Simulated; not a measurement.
# AuPbNd, PBEsol: a self-consistent calculation at fixed positions

Program: an electronic-structure code (development build), plane waves with its own PAW datasets. The cell is a known structure type with other elements put in, at an estimated volume. It was generated, and needn't be a real material.

## Input

Lengths are in Å, energies in eV and positions fractional. Keys for the starting density, mixing and convergence are left out.

```yaml
crystal:
  lattice:
    - [0.0, 3.419198, 3.419198]
    - [3.419198, 0.0, 3.419198]
    - [3.419198, 3.419198, 0.0]
  atoms:
    - { symbol: Au, position: [0.25, 0.25, 0.25] }
    - { symbol: Pb, position: [0.0, 0.0, 0.0] }
    - { symbol: Nd, position: [0.5, 0.5, 0.5] }
kpoints:
  mp_grid: { grid: [5, 5, 5], shift: [0.0, 0.0, 0.0] }
magnetization:
  spin_polarized: false
scf:
  occupations: { method: fermi_dirac }
  lower_state_search: "off"
hamiltonian:
  pseudopotentials: { kind: paw }
  xc: pbesol
basis:
  ecutwfc: 420
```

## Result

- Free energy: -31998.1126 eV per cell, -10666.0375 eV per atom (its zero depends on the PAW datasets)
- Energy extrapolated to zero smearing: -31997.7955 eV per cell
- Valence electrons: 47
- k-points at the start of the run: 10
- Spin: not polarised

Electrons near each atom are the smooth valence density's integral over a sphere (radii in Å: Au 1.40, Pb 1.40, Nd 1.40). The spheres may overlap, only waves up to 11 Å⁻¹ are summed, and the values aren't ionic charges.

| Atom | Electrons |
|---|---|
| Au 1 | 17.98 |
| Pb 2 | 12.14 |
| Nd 3 | 11.56 |

Long-wave Fourier components of the smooth valence density, as the integral over the cell of the density times exp(-iG·r), in electrons:

| h k l | d, Å | Re | Im |
|---|---|---|---|
| 0 0 1 | 3.948 | 0.84 | -14.2 |
| 0 1 0 | 3.948 | 0.84 | -14.2 |
| 1 0 0 | 3.948 | 0.84 | -14.2 |
| 1 1 1 | 3.948 | 0.84 | 14.2 |
| 0 1 1 | 3.419 | 3.08 | 0.00 |
| 1 0 1 | 3.419 | 3.08 | 0.00 |
| 1 1 0 | 3.419 | 3.08 | 0.00 |
| 0 1 -1 | 2.418 | 19.7 | 0.00 |
| 1 0 -1 | 2.418 | 19.7 | 0.00 |
| 1 1 2 | 2.418 | 19.7 | 0.00 |
| 1 2 1 | 2.418 | 19.7 | 0.00 |
| 1 -1 0 | 2.418 | 19.7 | 0.00 |
| 2 1 1 | 2.418 | 19.7 | 0.00 |
| 0 1 2 | 2.062 | 1.02 | 7.28 |

This state isn't known to be the ground state. Spin polarisation was switched off, and a magnetic state may lie much lower.
